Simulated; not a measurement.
# SbCr, PBE: a self-consistent calculation at fixed positions

Program: an electronic-structure code (development build), plane waves with its own PAW datasets. The system is an isolated atom, molecule or cluster in a periodic box.

## Input

Lengths are in Å, energies in eV and positions fractional. Keys for the starting density, mixing and convergence are left out.

```yaml
crystal:
  lattice:
    - [7.486066, 0.0, 0.0]
    - [0.0, 10.451218, 0.0]
    - [0.0, 0.0, 7.950537]
  atoms:
    - { symbol: Sb, position: [0.751873, 0.019917, 0.743624] }
    - { symbol: Cr, position: [0.783876, 0.92745, 0.029896] }
kpoints:
  mp_grid: { grid: [1, 1, 1], shift: [0.0, 0.0, 0.0] }
magnetization:
  spin_polarized: false
scf:
  occupations: { method: fermi_dirac }
  lower_state_search: "off"
hamiltonian:
  pseudopotentials: { kind: paw }
  xc: pbe
basis:
  ecutwfc: 420
```

## Result

- Free energy: -9854.6103 eV per cell, -4927.3051 eV per atom (its zero depends on the PAW datasets)
- Energy extrapolated to zero smearing: -9854.4025 eV per cell
- Valence electrons: 29
- k-points at the start of the run: 1
- Spin: not polarised

Electrons near each atom are the smooth valence density's integral over a sphere (radii in Å: Sb 1.40, Cr 1.40). The spheres may overlap, only waves up to 11 Å⁻¹ are summed, and the values aren't ionic charges.

| Atom | Electrons |
|---|---|
| Sb 1 | 13.00 |
| Cr 2 | 12.83 |

Long-wave Fourier components of the smooth valence density, as its integral over the cell times exp(-iG·r), in electrons:

| h k l | d, Å | Re | Im |
|---|---|---|---|
| 0 1 0 | 10.451 | 26.1 | 4.02 |
| 0 0 1 | 7.950 | 12.3 | 11.6 |
| 1 0 0 | 7.486 | 2.84 | 26.1 |
| 0 1 1 | 6.328 | 13.1 | 16.4 |
| 0 1 -1 | 6.328 | 8.11 | -5.62 |
| 1 1 0 | 6.086 | -1.17 | 24.7 |
| 1 -1 0 | 6.086 | 6.12 | 22.5 |
| 1 0 1 | 5.450 | -7.96 | 10.9 |
| 1 0 -1 | 5.450 | 12.9 | 11.4 |
| 0 2 0 | 5.226 | 19.2 | 6.31 |
| 1 1 1 | 4.833 | -12.6 | 12.8 |
| 1 1 -1 | 4.833 | 7.04 | 8.61 |
| 1 -1 1 | 4.833 | -3.11 | 6.08 |
| 1 -1 -1 | 4.833 | 17.3 | 11.1 |

This state isn't known to be the ground state.
